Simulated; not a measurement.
# O8C4H4, PBE: a self-consistent calculation at fixed positions

Program: an electronic-structure code (development build), plane waves with its own PAW datasets. The cell is strained, with displaced atoms. It was generated, and needn't be a real material.

## Input

Lengths are in Å, energies in eV and positions fractional. Keys for the starting density, mixing and convergence are left out.

```yaml
crystal:
  lattice:
    - [5.420341, -0.025877, 0.083214]
    - [-0.028926, 5.795204, -0.051621]
    - [-2.354988, -0.030464, 4.861674]
  atoms:
    - { symbol: O, position: [0.311654, 0.603648, 0.160679] }
    - { symbol: O, position: [0.687161, 0.097717, 0.333644] }
    - { symbol: O, position: [0.678376, 0.38962, 0.819484] }
    - { symbol: O, position: [0.333847, 0.895255, 0.673072] }
    - { symbol: O, position: [0.170731, 0.407884, 0.793826] }
    - { symbol: O, position: [0.839926, 0.891561, 0.700403] }
    - { symbol: O, position: [0.829842, 0.611926, 0.217901] }
    - { symbol: O, position: [0.158826, 0.123362, 0.278828] }
    - { symbol: C, position: [0.329751, 0.497233, 0.988063] }
    - { symbol: C, position: [0.643692, 0.989185, 0.494797] }
    - { symbol: C, position: [0.644714, 0.482207, 0.008154] }
    - { symbol: C, position: [0.348082, 0.010014, 0.498217] }
    - { symbol: H, position: [0.017568, 0.411587, 0.812733] }
    - { symbol: H, position: [0.988746, 0.886147, 0.681007] }
    - { symbol: H, position: [0.991171, 0.598025, 0.192723] }
    - { symbol: H, position: [0.01012, 0.103981, 0.309199] }
kpoints:
  mp_grid: { grid: [4, 3, 4], shift: [0.0, 0.5, 0.0] }
magnetization:
  spin_polarized: false
scf:
  occupations: { method: fermi_dirac, width: 0.0135 }
  lower_state_search: "off"
hamiltonian:
  pseudopotentials: { kind: paw }
  xc: pbe
basis:
  ecutwfc: 420
```

## Result

- Free energy: -5599.6810 eV per cell, -349.9801 eV per atom (its zero depends on the PAW datasets)
- Energy extrapolated to zero smearing: -5599.6810 eV per cell
- Valence electrons: 68
- k-points at the start of the run: 26
- Spin: not polarised

Electrons near each atom are the smooth valence density's integral over a sphere (radii in Å: O 0.95, C 1.06, H 0.66). The spheres may overlap, only waves up to 11 Å⁻¹ are summed, and the values aren't ionic charges.

| Atom | Electrons |
|---|---|
| O 1 | 6.13 |
| O 2 | 6.06 |
| O 3 | 5.96 |
| O 4 | 6.02 |
| O 5 | 6.41 |
| O 6 | 6.18 |
| O 7 | 6.02 |
| O 8 | 6.05 |
| C 9 | 6.52 |
| C 10 | 5.68 |
| C 11 | 5.23 |
| C 12 | 5.40 |
| H 13 | 1.32 |
| H 14 | 1.39 |
| H 15 | 1.12 |
| H 16 | 1.27 |

Long-wave Fourier components of the smooth valence density, as its integral over the cell times exp(-iG·r), in electrons:

| h k l | d, Å | Re | Im |
|---|---|---|---|
| 0 1 0 | 5.794 | -0.44 | -0.12 |
| 1 0 0 | 4.914 | -2.44 | -0.13 |
| 0 0 1 | 4.897 | -0.15 | 0.02 |
| 1 0 -1 | 4.563 | -0.23 | -0.88 |
| 1 -1 0 | 3.778 | -0.41 | 1.29 |
| 0 1 -1 | 3.772 | -21.7 | -0.04 |
| 1 1 0 | 3.718 | -0.56 | 1.54 |
| 0 1 1 | 3.709 | -22.4 | -0.92 |
| 1 1 -1 | 3.587 | 8.30 | -0.36 |
| 1 -1 -1 | 3.583 | 5.55 | 1.43 |
| 1 0 1 | 2.909 | 0.58 | -2.56 |
| 0 2 0 | 2.897 | 16.6 | 0.34 |
| 2 0 -1 | 2.700 | 0.18 | -1.74 |
| 1 0 -2 | 2.691 | -3.52 | -0.63 |

This state isn't known to be the ground state.
